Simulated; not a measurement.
# PaNa3F8, PBE with spin-orbit coupling: a self-consistent calculation at fixed positions

Program: an electronic-structure code (development build), plane waves with its own PAW datasets. The cell is strained, with displaced atoms. It was generated, and needn't be a real material.

## Input

Lengths are in Å, energies in eV and positions fractional. Keys for the starting density, mixing and convergence are left out.

```yaml
crystal:
  lattice:
    - [-0.033758, 5.667803, 0.048879]
    - [5.533652, -0.033758, 0.162334]
    - [2.587849, 2.768215, -5.40482]
  atoms:
    - { symbol: Pa, position: [0.005357, 0.005524, 0.001039] }
    - { symbol: Na, position: [0.764452, 0.256935, 0.492743] }
    - { symbol: Na, position: [0.247287, 0.747571, 0.508968] }
    - { symbol: F, position: [0.350673, 0.351806, 0.766167] }
    - { symbol: F, position: [0.353067, 0.878535, 0.763672] }
    - { symbol: F, position: [0.8689, 0.868071, 0.785183] }
    - { symbol: F, position: [0.867492, 0.338203, 0.784297] }
    - { symbol: F, position: [0.639972, 0.120312, 0.231818] }
    - { symbol: F, position: [0.651493, 0.651915, 0.226372] }
    - { symbol: F, position: [0.130087, 0.654636, 0.221466] }
    - { symbol: F, position: [0.129268, 0.117506, 0.229028] }
    - { symbol: Na, position: [0.501116, 0.50174, 0.995402] }
kpoints:
  mp_grid: { grid: [4, 4, 3], shift: [0.5, 0.5, 0.0] }
magnetization:
  noncollinear: true
  spin_orbit: true
scf:
  occupations: { method: fermi_dirac, width: 0.1293 }
hamiltonian:
  pseudopotentials: { kind: paw_fr }
  xc: pbe
basis:
  ecutwfc: 420
```

## Result

- Free energy: -24670.7309 eV per cell, -2055.8942 eV per atom (its zero depends on the PAW datasets)
- Energy extrapolated to zero smearing: -24670.7309 eV per cell
- Valence electrons: 96
- k-points at the start of the run: 24
- Spin: spinor wavefunctions, with every site's spin moment under 0.01 μB

Electrons near each atom are the smooth valence density's integral over a sphere (radii in Å: Pa 1.40, Na 1.40, F 0.96). The spheres may overlap, only waves up to 11 Å⁻¹ are summed, and the values aren't ionic charges.

| Atom | Electrons |
|---|---|
| Pa 1 | 9.64 |
| Na 2 | 8.24 |
| Na 3 | 8.26 |
| F 4 | 6.71 |
| F 5 | 6.71 |
| F 6 | 6.71 |
| F 7 | 6.71 |
| F 8 | 6.70 |
| F 9 | 6.70 |
| F 10 | 6.70 |
| F 11 | 6.73 |
| Na 12 | 8.30 |

Long-wave Fourier components of the smooth valence density, as its integral over the cell times exp(-iG·r), in electrons:

| h k l | d, Å | Re | Im |
|---|---|---|---|
| 0 0 1 | 5.503 | 8.94 | 0.15 |
| 1 0 0 | 5.075 | 3.44 | -0.24 |
| 0 1 0 | 5.059 | 4.04 | 0.22 |
| 1 0 1 | 5.002 | 4.01 | 0.41 |
| 0 1 1 | 4.826 | 3.50 | -0.43 |
| 1 -1 0 | 3.982 | -0.31 | -0.10 |
| 1 1 1 | 3.931 | -0.27 | 0.90 |
| 1 1 0 | 3.284 | 25.9 | -1.03 |
| 1 -1 1 | 3.272 | 25.4 | -0.13 |
| 1 -1 -1 | 3.181 | 26.3 | -0.40 |
| 0 1 -1 | 3.143 | -3.35 | 0.76 |
| 1 1 2 | 3.119 | 25.3 | -0.76 |
| 1 0 -1 | 3.105 | -3.65 | 1.09 |
| 1 0 2 | 3.054 | -5.59 | 1.34 |

This state isn't known to be the ground state.
